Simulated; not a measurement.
# Au4Be4, r2SCANh: a self-consistent calculation at fixed positions

Program: an electronic-structure code (development build), plane waves with its own PAW datasets. The cell is strained, with displaced atoms. It was generated, and needn't be a real material.

## Input

Lengths are in Å, energies in eV and positions fractional. Keys for the starting density, mixing and convergence are left out.

```yaml
crystal:
  lattice:
    - [4.750694, 0.00383, -0.021853]
    - [0.00383, 4.703672, -0.011297]
    - [-0.021853, -0.011297, 4.709842]
  atoms:
    - { symbol: Au, position: [0.15315, 0.178498, 0.156802] }
    - { symbol: Au, position: [0.374941, 0.861835, 0.665046] }
    - { symbol: Au, position: [0.651592, 0.341498, 0.861994] }
    - { symbol: Au, position: [0.888812, 0.705561, 0.38157] }
    - { symbol: Be, position: [0.829309, 0.810838, 0.809288] }
    - { symbol: Be, position: [0.643208, 0.164778, 0.326687] }
    - { symbol: Be, position: [0.3576, 0.622726, 0.157589] }
    - { symbol: Be, position: [0.145418, 0.375384, 0.674734] }
kpoints:
  mp_grid: { grid: [2, 2, 2], shift: [0, 0, 0] }
magnetization:
  spin_polarized: false
scf:
  occupations: { method: fermi_dirac }
hamiltonian:
  pseudopotentials: { kind: paw }
  xc: r2scanh
basis:
  ecutwfc: 500
```

## Result

The hybrid ran on the mesh above. Its free energy and density were then corrected to a 4×4×4 mesh, by adding the change that an r2SCAN run showed between the two meshes.

- Free energy: -53022.7822 eV per cell, -6627.8478 eV per atom (its zero depends on the PAW datasets)
- Valence electrons: 84
- k-points at the start of the run: 8
- Spin: not polarised

Electrons near each atom are the smooth valence density's integral over a sphere (radii in Å: Au 1.40, Be 1.31). The spheres may overlap, only waves up to 11 Å⁻¹ are summed, and the values aren't ionic charges.

| Atom | Electrons |
|---|---|
| Au 1 | 18.08 |
| Au 2 | 18.10 |
| Au 3 | 18.12 |
| Au 4 | 18.15 |
| Be 5 | 2.32 |
| Be 6 | 1.94 |
| Be 7 | 1.94 |
| Be 8 | 1.92 |

Long-wave Fourier components of the smooth valence density, as its integral over the cell times exp(-iG·r), in electrons:

| h k l | d, Å | Re | Im |
|---|---|---|---|
| 1 0 0 | 4.750 | 0.60 | -0.96 |
| 0 0 1 | 4.710 | -0.70 | 1.87 |
| 0 1 0 | 4.704 | 3.38 | -0.16 |
| 1 0 -1 | 3.360 | -0.08 | 24.2 |
| 1 1 0 | 3.345 | -3.31 | -14.8 |
| 1 -1 0 | 3.340 | 0.42 | -19.2 |
| 0 1 -1 | 3.336 | -1.32 | -25.8 |
| 1 0 1 | 3.329 | -6.91 | -25.2 |
| 0 1 1 | 3.320 | -5.03 | -26.8 |
| 1 1 -1 | 2.740 | 5.15 | -22.3 |
| 1 -1 -1 | 2.728 | 4.13 | 24.5 |
| 1 -1 1 | 2.720 | 7.30 | -21.8 |
| 1 1 1 | 2.715 | 15.4 | 14.3 |
| 2 0 0 | 2.375 | -4.80 | 0.92 |

This state isn't known to be the ground state.
